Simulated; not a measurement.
# Rh2O3, PBE +U: a self-consistent calculation at fixed positions

Program: an electronic-structure code (development build), plane waves with its own PAW datasets. The cell is a known structure type with other elements put in, at an estimated volume. It was generated, and needn't be a real material.

## Input

Lengths are in Å, energies in eV and positions fractional. Keys for the starting density, mixing and convergence are left out.

```yaml
crystal:
  lattice:
    - [3.286945, 0.0, 0.0]
    - [-1.643473, 2.846578, 0.0]
    - [0.0, 0.0, 5.118602]
  atoms:
    - { symbol: Rh, position: [0.3333, 0.6667, 0.25], spin: 1.0 }
    - { symbol: Rh, position: [0.6667, 0.3333, 0.75], spin: -1.0 }
    - { symbol: O, position: [0.25, 0.25, 0.0] }
    - { symbol: O, position: [0.75, 0.0, 0.0] }
    - { symbol: O, position: [0.0, 0.75, 0.0] }
kpoints:
  mp_grid: { grid: [6, 6, 4], shift: [0.0, 0.0, 0.0] }
magnetization:
  spin_polarized: true
scf:
  occupations: { method: gaussian, width: 0.0184 }
hamiltonian:
  pseudopotentials: { kind: paw }
  xc: pbe
  hubbard:
    projectors: atomic
    sites: [{ species: Rh, l: d, u_eff: 0.76 }]
    double_counting: amf
basis:
  ecutwfc: 420
```

## Result

- Free energy: -14485.0333 eV per cell, -2897.0067 eV per atom (its zero depends on the PAW datasets)
- Energy extrapolated to zero smearing: -14485.0329 eV per cell
- Valence electrons: 52
- k-points at the start of the run: 76
- Spin: collinear
- Total spin moment of the cell: about -0.2 μB

Electrons near each atom are the smooth valence density's integral over a sphere (radii in Å: Rh 1.40, O 0.95). The spheres may overlap, only waves up to 11 Å⁻¹ are summed, and the values aren't ionic charges. The spin moments are the program's own, from other spheres that don't overlap.

| Atom | Electrons | Spin moment, μB |
|---|---|---|
| Rh 1 | 17.54 | -0.03 |
| Rh 2 | 17.54 | -0.03 |
| O 3 | 6.36 | -0.02 |
| O 4 | 6.36 | -0.02 |
| O 5 | 6.36 | -0.02 |

Long-wave Fourier components of the smooth valence density, as the integral over the cell of the density times exp(-iG·r), in electrons:

| h k l | d, Å | Re | Im |
|---|---|---|---|
| 0 0 1 | 5.119 | 15.7 | 0.00 |
| 1 -1 0 | 2.847 | -6.16 | 0.00 |
| 0 1 0 | 2.847 | -6.15 | 0.00 |
| 1 0 0 | 2.847 | -6.15 | 0.00 |
| 0 0 2 | 2.559 | -7.20 | 0.00 |
| 1 -1 1 | 2.488 | 19.0 | 0.00 |
| 1 -1 -1 | 2.488 | -11.9 | 0.00 |
| 0 1 1 | 2.488 | 19.0 | 0.00 |
| 0 1 -1 | 2.488 | -11.9 | 0.00 |
| 1 0 1 | 2.488 | -11.9 | 0.00 |
| 1 0 -1 | 2.488 | 19.0 | 0.00 |
| 1 -1 2 | 1.903 | 9.12 | 0.00 |
| 1 -1 -2 | 1.903 | 8.81 | 0.00 |
| 0 1 2 | 1.903 | 9.11 | 0.00 |

This state isn't known to be the ground state.
